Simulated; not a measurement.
# InNi2, a composed functional: a self-consistent calculation at fixed positions

Program: an electronic-structure code (development build), plane waves with its own PAW datasets. The cell is a crystal's, with a point defect. It was generated, and needn't be a real material.

## Input

Lengths are in Å, energies in eV and positions fractional. Keys for the starting density, mixing and convergence are left out.

```yaml
crystal:
  lattice:
    - [0.013227, 3.220887, 3.244394]
    - [3.320209, -0.003288, 3.260909]
    - [3.311383, 3.228576, 0.005538]
  atoms:
    - { symbol: In, position: [0.981148, 0.952497, 0.0645] }
    - { symbol: Ni, position: [0.219123, 0.2786, 0.232709] }
    - { symbol: Ni, position: [0.715124, 0.758467, 0.788337] }
kpoints:
  mp_grid: { grid: [3, 3, 3], shift: [0, 0, 0] }
magnetization:
  spin_polarized: false
scf:
  occupations: { method: gaussian, width: 0.0657 }
hamiltonian:
  pseudopotentials: { kind: paw }
  xc: { exchange: pbesol, correlation: pbesol, exx: { coeff: 0.217 } }
basis:
  ecutwfc: 420
```

## Result

The hybrid ran on the mesh above. Its free energy and density were then corrected to a 5×5×5 mesh, by adding the change that a PBEsol run showed between the two meshes.

- Free energy: -17166.6316 eV per cell, -5722.2105 eV per atom (its zero depends on the PAW datasets)
- Valence electrons: 49
- k-points at the start of the run: 14
- Spin: not polarised

Electrons near each atom are the smooth valence density's integral over a sphere (radii in Å: In 1.40, Ni 1.38). The spheres may overlap, only waves up to 11 Å⁻¹ are summed, and the values aren't ionic charges.

| Atom | Electrons |
|---|---|
| In 1 | 11.40 |
| Ni 2 | 17.15 |
| Ni 3 | 17.13 |

Long-wave Fourier components of the smooth valence density, as the integral over the cell of the density times exp(-iG·r), in electrons:

| h k l | d, Å | Re | Im |
|---|---|---|---|
| 0 1 0 | 3.777 | 6.58 | 2.85 |
| 1 1 1 | 3.772 | 5.90 | 0.03 |
| 0 0 1 | 3.763 | 13.4 | -3.86 |
| 1 0 0 | 3.751 | 8.42 | 0.96 |
| 0 1 1 | 3.309 | -19.7 | 4.29 |
| 1 1 0 | 3.250 | -20.7 | 0.76 |
| 1 0 1 | 3.226 | -19.8 | -6.20 |
| 1 2 1 | 2.326 | 29.0 | -0.43 |
| 1 1 2 | 2.312 | 28.0 | -3.16 |
| 1 0 -1 | 2.311 | 27.3 | 9.11 |
| 1 -1 0 | 2.308 | 27.9 | 6.44 |
| 0 1 -1 | 2.293 | 27.1 | 2.53 |
| 2 1 1 | 2.286 | 28.3 | 6.06 |
| 1 2 2 | 1.991 | 9.01 | -1.13 |

This state isn't known to be the ground state. Spin polarisation was switched off, and a magnetic state may lie much lower.
